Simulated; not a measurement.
# Te2Sb2Bi4Ce2Au2, PBE: a self-consistent calculation at fixed positions

Program: an electronic-structure code (development build), plane waves with its own PAW datasets. The cell is a stack of two films. It was generated, and needn't be a real material.

## Input

Lengths are in Å, energies in eV and positions fractional. Keys for the starting density, mixing and convergence are left out.

```yaml
crystal:
  lattice:
    - [4.345951, 0.025312, -0.025479]
    - [0.025312, 4.441258, -0.00262]
    - [-0.093075, -0.009572, 16.326662]
  atoms:
    - { symbol: Te, position: [0.76648, 0.661703, 0.104713] }
    - { symbol: Te, position: [0.276022, 0.136385, 0.266714] }
    - { symbol: Sb, position: [0.259069, 0.193922, 0.090943] }
    - { symbol: Sb, position: [0.785327, 0.706844, 0.277404] }
    - { symbol: Bi, position: [0.866241, 0.298236, 0.646534] }
    - { symbol: Bi, position: [0.405175, 0.655169, 0.872037] }
    - { symbol: Ce, position: [0.367328, 0.648753, 0.600467] }
    - { symbol: Ce, position: [0.86824, 0.19763, 0.912447] }
    - { symbol: Bi, position: [0.370266, 0.251782, 0.436848] }
    - { symbol: Bi, position: [0.876215, 0.673084, 0.441658] }
    - { symbol: Au, position: [0.423231, 0.275327, 0.778366] }
    - { symbol: Au, position: [0.881298, 0.626665, 0.756007] }
kpoints:
  mp_grid: { grid: [4, 4, 2], shift: [0.5, 0.5, 0.0] }
magnetization:
  spin_polarized: false
scf:
  occupations: { method: fermi_dirac }
  lower_state_search: "off"
hamiltonian:
  pseudopotentials: { kind: paw }
  xc: pbe
basis:
  ecutwfc: 420
```

## Result

- Free energy: -115960.5463 eV per cell, -9663.3789 eV per atom (its zero depends on the PAW datasets)
- Energy extrapolated to zero smearing: -115960.2701 eV per cell
- Valence electrons: 184
- k-points at the start of the run: 16
- Spin: not polarised

Electrons near each atom are the smooth valence density's integral over a sphere (radii in Å: Te 1.40, Sb 1.40, Bi 1.40, Ce 1.40, Au 1.40). The spheres may overlap, only waves up to 11 Å⁻¹ are summed, and the values aren't ionic charges.

| Atom | Electrons |
|---|---|
| Te 1 | 14.11 |
| Te 2 | 14.14 |
| Sb 3 | 13.07 |
| Sb 4 | 13.18 |
| Bi 5 | 13.38 |
| Bi 6 | 13.35 |
| Ce 7 | 9.53 |
| Ce 8 | 9.42 |
| Bi 9 | 13.02 |
| Bi 10 | 13.07 |
| Au 11 | 18.31 |
| Au 12 | 18.28 |

Long-wave Fourier components of the smooth valence density, as its integral over the cell times exp(-iG·r), in electrons:

| h k l | d, Å | Re | Im |
|---|---|---|---|
| 0 0 1 | 16.326 | -0.73 | 13.6 |
| 0 0 2 | 8.163 | -28.8 | 7.01 |
| 0 0 3 | 5.442 | -12.5 | -23.7 |
| 0 1 0 | 4.441 | -27.2 | -6.39 |
| 1 0 0 | 4.346 | -2.54 | 4.70 |
| 0 1 -1 | 4.287 | -2.04 | 21.0 |
| 0 1 1 | 4.284 | 12.3 | -23.1 |
| 1 0 -1 | 4.211 | 0.48 | 2.29 |
| 1 0 1 | 4.187 | -9.36 | -5.31 |
| 0 0 4 | 4.082 | -1.07 | -10.7 |
| 0 1 -2 | 3.903 | 7.74 | -0.58 |
| 0 1 2 | 3.899 | 1.58 | 1.91 |
| 1 0 -2 | 3.854 | -5.33 | 5.63 |
| 1 0 2 | 3.818 | 6.63 | -15.2 |

This state isn't known to be the ground state.
